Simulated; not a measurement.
# YbBiAu, r2SCAN: a self-consistent calculation at fixed positions

Program: an electronic-structure code (development build), plane waves with its own PAW datasets. The cell is strained, with displaced atoms. It was generated, and needn't be a real material.

## Input

Lengths are in Å, energies in eV and positions fractional. Keys for the starting density, mixing and convergence are left out.

```yaml
crystal:
  lattice:
    - [0.029961, 3.500716, 3.474142]
    - [3.459695, 0.064588, 3.439516]
    - [3.529309, 3.535702, -0.005025]
  atoms:
    - { symbol: Yb, position: [0.316722, 0.243672, 0.251952] }
    - { symbol: Bi, position: [0.523253, 0.477099, 0.488441] }
    - { symbol: Au, position: [0.944318, 0.008328, 0.058394] }
kpoints:
  mp_grid: { grid: [5, 5, 5], shift: [0.5, 0.5, 0.0] }
magnetization:
  spin_polarized: true
scf:
  occupations: { method: fermi_dirac }
hamiltonian:
  pseudopotentials: { kind: paw }
  xc: r2scan
basis:
  ecutwfc: 500
```

## Result

- Free energy: -39380.8652 eV per cell, -13126.9551 eV per atom (its zero depends on the PAW datasets)
- Energy extrapolated to zero smearing: -39380.7968 eV per cell
- Valence electrons: 58
- k-points at the start of the run: 63
- Spin: collinear
- Total spin moment of the cell: about -0.2 μB

Electrons near each atom are the smooth valence density's integral over a sphere (radii in Å: Yb 1.40, Bi 1.40, Au 1.40). The spheres may overlap, only waves up to 11 Å⁻¹ are summed, and the values aren't ionic charges. The spin moments are the program's own, from other spheres that don't overlap.

| Atom | Electrons | Spin moment, μB |
|---|---|---|
| Yb 1 | 22.23 | -0.18 |
| Bi 2 | 13.00 | 0.00 |
| Au 3 | 17.88 | 0.00 |

Long-wave Fourier components of the smooth valence density, as its integral over the cell times exp(-iG·r), in electrons:

| h k l | d, Å | Re | Im |
|---|---|---|---|
| 0 0 1 | 4.054 | 2.97 | -24.9 |
| 1 1 1 | 4.046 | 11.4 | 15.8 |
| 1 0 0 | 4.001 | -4.34 | -10.7 |
| 0 1 0 | 3.947 | 4.95 | -20.9 |
| 1 0 1 | 3.485 | 6.18 | 6.61 |
| 0 1 1 | 3.478 | 3.21 | -3.92 |
| 1 1 0 | 3.459 | 5.17 | 10.5 |
| 1 1 2 | 2.498 | 28.4 | -8.94 |
| 1 0 -1 | 2.467 | 26.5 | -0.74 |
| 2 1 1 | 2.466 | 25.2 | -8.20 |
| 0 1 -1 | 2.444 | 29.4 | 4.11 |
| 1 2 1 | 2.439 | 28.7 | -4.79 |
| 1 -1 0 | 2.427 | 27.1 | -4.33 |
| 2 1 2 | 2.119 | -6.31 | -9.22 |

This state isn't known to be the ground state.
